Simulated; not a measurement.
# AuNaAs4O8, a composed functional: a self-consistent calculation at fixed positions

Program: an electronic-structure code (development build), plane waves with its own PAW datasets. The cell is a known structure type with other elements put in, then strained and with its atoms displaced. It was generated, and needn't be a real material.

## Input

Lengths are in Å, energies in eV and positions fractional. Keys for the starting density, mixing and convergence are left out.

```yaml
crystal:
  lattice:
    - [0.0117, 5.486546, 0.038854]
    - [5.433339, 0.0117, -0.016527]
    - [2.743935, 2.698775, -6.904661]
  atoms:
    - { symbol: Au, position: [0.001804, 0.019149, 0.032136] }
    - { symbol: Na, position: [0.492009, 0.465241, 0.023989] }
    - { symbol: As, position: [0.632103, 0.111956, 0.752098] }
    - { symbol: As, position: [0.098625, 0.632501, 0.767131] }
    - { symbol: As, position: [0.375796, 0.896278, 0.228353] }
    - { symbol: As, position: [0.895042, 0.407858, 0.241631] }
    - { symbol: O, position: [0.352174, 0.362967, 0.307534] }
    - { symbol: O, position: [0.636065, 0.710872, 0.703178] }
    - { symbol: O, position: [0.262449, 0.218842, 0.470487] }
    - { symbol: O, position: [0.713084, 0.719185, 0.535375] }
    - { symbol: O, position: [0.217061, 0.253442, 0.000425] }
    - { symbol: O, position: [0.234251, 0.729616, 0.019257] }
    - { symbol: O, position: [0.77182, 0.736932, 0.006307] }
    - { symbol: O, position: [0.743716, 0.259612, 0.991685] }
kpoints:
  mp_grid: { grid: [4, 4, 3], shift: [0.0, 0.0, 0.5] }
magnetization:
  spin_polarized: false
scf:
  occupations: { method: fermi_dirac }
  lower_state_search: "off"
hamiltonian:
  pseudopotentials: { kind: paw }
  xc: { exchange: { b88: 0.18, slater: 0.82 }, correlation: lyp }
basis:
  ecutwfc: 420
```

## Result

- Free energy: -37724.1918 eV per cell, -2694.5851 eV per atom (its zero depends on the PAW datasets)
- Energy extrapolated to zero smearing: -37724.0430 eV per cell
- Valence electrons: 136
- k-points at the start of the run: 26
- Spin: not polarised

Electrons near each atom are the smooth valence density's integral over a sphere (radii in Å: Au 1.40, Na 1.40, As 1.40, O 0.95). The spheres may overlap, only waves up to 11 Å⁻¹ are summed, and the values aren't ionic charges.

| Atom | Electrons |
|---|---|
| Au 1 | 19.08 |
| Na 2 | 9.94 |
| As 3 | 13.44 |
| As 4 | 13.41 |
| As 5 | 13.47 |
| As 6 | 13.48 |
| O 7 | 6.12 |
| O 8 | 5.93 |
| O 9 | 6.07 |
| O 10 | 5.90 |
| O 11 | 5.92 |
| O 12 | 5.52 |
| O 13 | 5.49 |
| O 14 | 5.58 |

Long-wave Fourier components of the smooth valence density, as its integral over the cell times exp(-iG·r), in electrons:

| h k l | d, Å | Re | Im |
|---|---|---|---|
| 0 0 1 | 6.915 | 37.1 | -4.90 |
| 1 0 0 | 5.125 | 4.35 | 0.04 |
| 1 0 1 | 5.075 | -0.22 | -3.39 |
| 0 1 1 | 5.068 | -3.08 | -0.57 |
| 0 1 0 | 5.046 | 2.09 | -0.56 |
| 1 1 1 | 3.869 | -5.66 | -0.37 |
| 1 -1 0 | 3.852 | -5.38 | -1.98 |
| 1 0 -1 | 3.555 | 23.2 | 0.37 |
| 0 1 2 | 3.526 | 15.4 | -11.8 |
| 1 0 2 | 3.505 | 14.2 | -1.84 |
| 0 1 -1 | 3.505 | 14.9 | -3.37 |
| 0 0 2 | 3.458 | -3.61 | -9.49 |
| 1 -1 -1 | 3.386 | 7.33 | 3.32 |
| 1 1 0 | 3.385 | 0.49 | -0.64 |

This state isn't known to be the ground state.
